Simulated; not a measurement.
# Si2CeCo2, PBE +U: a self-consistent calculation at fixed positions

Program: an electronic-structure code (development build), plane waves with its own PAW datasets. The cell matches entry 1540263 of the Crystallography Open Database, at 1.000 times its volume per atom.

## Input

Lengths are in Å, energies in eV and positions fractional. Keys for the starting density, mixing and convergence are left out.

```yaml
crystal:
  lattice:
    - [-1.98016306, 1.98016306, 4.89040272]
    - [1.98016306, -1.98016306, 4.89040272]
    - [1.98016306, 1.98016306, -4.89040272]
  atoms:
    - { symbol: Si, position: [0.377, 0.377, 0.0] }
    - { symbol: Si, position: [0.623, 0.623, 0.0] }
    - { symbol: Ce, position: [0.0, 0.0, 0.0] }
    - { symbol: Co, position: [0.75, 0.25, 0.5] }
    - { symbol: Co, position: [0.25, 0.75, 0.5] }
kpoints:
  mp_grid: { grid: [5, 5, 6], shift: [0.5, 0.5, 0.5] }
magnetization:
  spin_polarized: true
scf:
  occupations: { method: fermi_dirac }
hamiltonian:
  pseudopotentials: { kind: paw }
  xc: pbe
  hubbard:
    projectors: all-electron-ortho-atomic
    sites: [{ species: Ce, l: f, u_eff: 3.04 }]
basis:
  ecutwfc: 420
```

## Result

- Free energy: -18102.4257 eV per cell, -3620.4851 eV per atom (its zero depends on the PAW datasets)
- Energy extrapolated to zero smearing: -18102.3597 eV per cell
- Valence electrons: 54
- k-points at the start of the run: 75 (the crystal's symmetry wasn't imposed)
- Spin: collinear
- Total spin moment of the cell: about 1.0 μB

Electrons near each atom are the smooth valence density's integral over a sphere (radii in Å: Si 1.40, Ce 1.40, Co 1.39). The spheres may overlap, only waves up to 11 Å⁻¹ are summed, and the values aren't ionic charges. The spin moments are the program's own, from other spheres that don't overlap.

| Atom | Electrons | Spin moment, μB |
|---|---|---|
| Si 1 | 3.79 | 0.00 |
| Si 2 | 3.79 | 0.00 |
| Ce 3 | 9.46 | 0.92 |
| Co 4 | 16.93 | 0.01 |
| Co 5 | 16.93 | 0.01 |

Eigenvalues of the Hubbard occupation matrices (spin up; spin down):

- Ce 3 4f: 0.01 0.01 0.01 0.01 0.01 0.02 0.92; 0.01 0.01 0.01 0.01 0.01 0.01 0.01

Long-wave Fourier components of the smooth valence density, as its integral over the cell times exp(-iG·r), in electrons:

| h k l | d, Å | Re | Im |
|---|---|---|---|
| 1 1 -1 | 4.890 | -21.9 | 0.00 |
| 0 1 0 | 3.671 | 3.68 | 0.00 |
| 0 1 -1 | 3.671 | 3.68 | 0.00 |
| 1 0 0 | 3.671 | 3.68 | 0.00 |
| 1 0 -1 | 3.671 | 3.68 | 0.00 |
| 0 0 1 | 2.800 | -18.6 | 0.00 |
| 1 -1 0 | 2.800 | -18.6 | 0.00 |
| 1 2 -1 | 2.517 | 3.98 | 0.00 |
| 1 2 -2 | 2.517 | 3.97 | 0.00 |
| 2 1 -1 | 2.517 | 3.97 | 0.00 |
| 2 1 -2 | 2.517 | 3.98 | 0.00 |
| 2 2 -2 | 2.445 | 24.2 | 0.00 |
| 0 2 -1 | 2.430 | 25.1 | 0.00 |
| 1 1 0 | 2.430 | 25.1 | 0.00 |

This state isn't known to be the ground state. An open f shell has many self-consistent states, and a run often ends in a higher one.
